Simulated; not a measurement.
# CaSnB2O6, a composed functional: a self-consistent calculation at fixed positions

Program: an electronic-structure code (development build), plane waves with its own PAW datasets. The cell matches entry 9009324 of the Crystallography Open Database, at 0.976 times its volume per atom.

## Input

Lengths are in Å, energies in eV and positions fractional. Keys for the starting density, mixing and convergence are left out.

```yaml
crystal:
  lattice:
    - [2.409282, 4.172998, 0.0]
    - [-2.409282, 4.172998, 0.0]
    - [-2.409282, 1.390996, 5.316489]
  atoms:
    - { symbol: Ca, position: [0.0, 0.0, 0.0] }
    - { symbol: Sn, position: [0.5, 0.0, 0.5] }
    - { symbol: B, position: [0.2395, 0.521, 0.7185] }
    - { symbol: B, position: [0.7605, 0.479, 0.2815] }
    - { symbol: O, position: [0.508, 0.219, 0.7251] }
    - { symbol: O, position: [0.273, 0.7829, 0.7251] }
    - { symbol: O, position: [0.9441, 0.5479, 0.7251] }
    - { symbol: O, position: [0.492, 0.781, 0.2749] }
    - { symbol: O, position: [0.727, 0.2171, 0.2749] }
    - { symbol: O, position: [0.0559, 0.4521, 0.2749] }
kpoints:
  mp_grid: { grid: [5, 5, 4], shift: [0.0, 0.0, 0.5] }
magnetization:
  spin_polarized: false
scf:
  occupations: { method: fermi_dirac }
  lower_state_search: "off"
hamiltonian:
  pseudopotentials: { kind: paw }
  xc: { exchange: { slater: 0.89, pbe: 0.11 }, correlation: lyp }
basis:
  ecutwfc: 420
```

## Result

- Free energy: -11206.5445 eV per cell, -1120.6544 eV per atom (its zero depends on the PAW datasets)
- Energy extrapolated to zero smearing: -11206.5445 eV per cell
- Valence electrons: 66
- k-points at the start of the run: 50
- Spin: not polarised

Electrons near each atom are the smooth valence density's integral over a sphere (radii in Å: Ca 1.40, Sn 1.40, B 1.15, O 0.95). The spheres may overlap, only waves up to 11 Å⁻¹ are summed, and the values aren't ionic charges.

| Atom | Electrons |
|---|---|
| Ca 1 | 8.59 |
| Sn 2 | 12.91 |
| B 3 | 5.47 |
| B 4 | 5.47 |
| O 5 | 5.89 |
| O 6 | 5.89 |
| O 7 | 5.89 |
| O 8 | 5.89 |
| O 9 | 5.89 |
| O 10 | 5.89 |

Long-wave Fourier components of the smooth valence density, as its integral over the cell times exp(-iG·r), in electrons:

| h k l | d, Å | Re | Im |
|---|---|---|---|
| 0 0 1 | 5.316 | -9.31 | 0.00 |
| 0 1 1 | 4.037 | -4.77 | 0.00 |
| 1 0 0 | 4.037 | -4.77 | 0.00 |
| 1 1 0 | 4.037 | -4.77 | 0.00 |
| 0 1 0 | 3.697 | 7.27 | 0.00 |
| 1 0 -1 | 3.697 | 7.27 | 0.00 |
| 1 1 1 | 3.697 | 7.27 | 0.00 |
| 0 1 2 | 2.883 | 20.7 | 0.00 |
| 1 0 1 | 2.883 | 20.7 | 0.00 |
| 1 1 -1 | 2.883 | 20.7 | 0.00 |
| 0 0 2 | 2.658 | -13.1 | 0.00 |
| 0 1 -1 | 2.534 | 1.44 | 0.00 |
| 1 0 -2 | 2.534 | 1.44 | 0.00 |
| 1 1 2 | 2.534 | 1.44 | 0.00 |

This state isn't known to be the ground state.
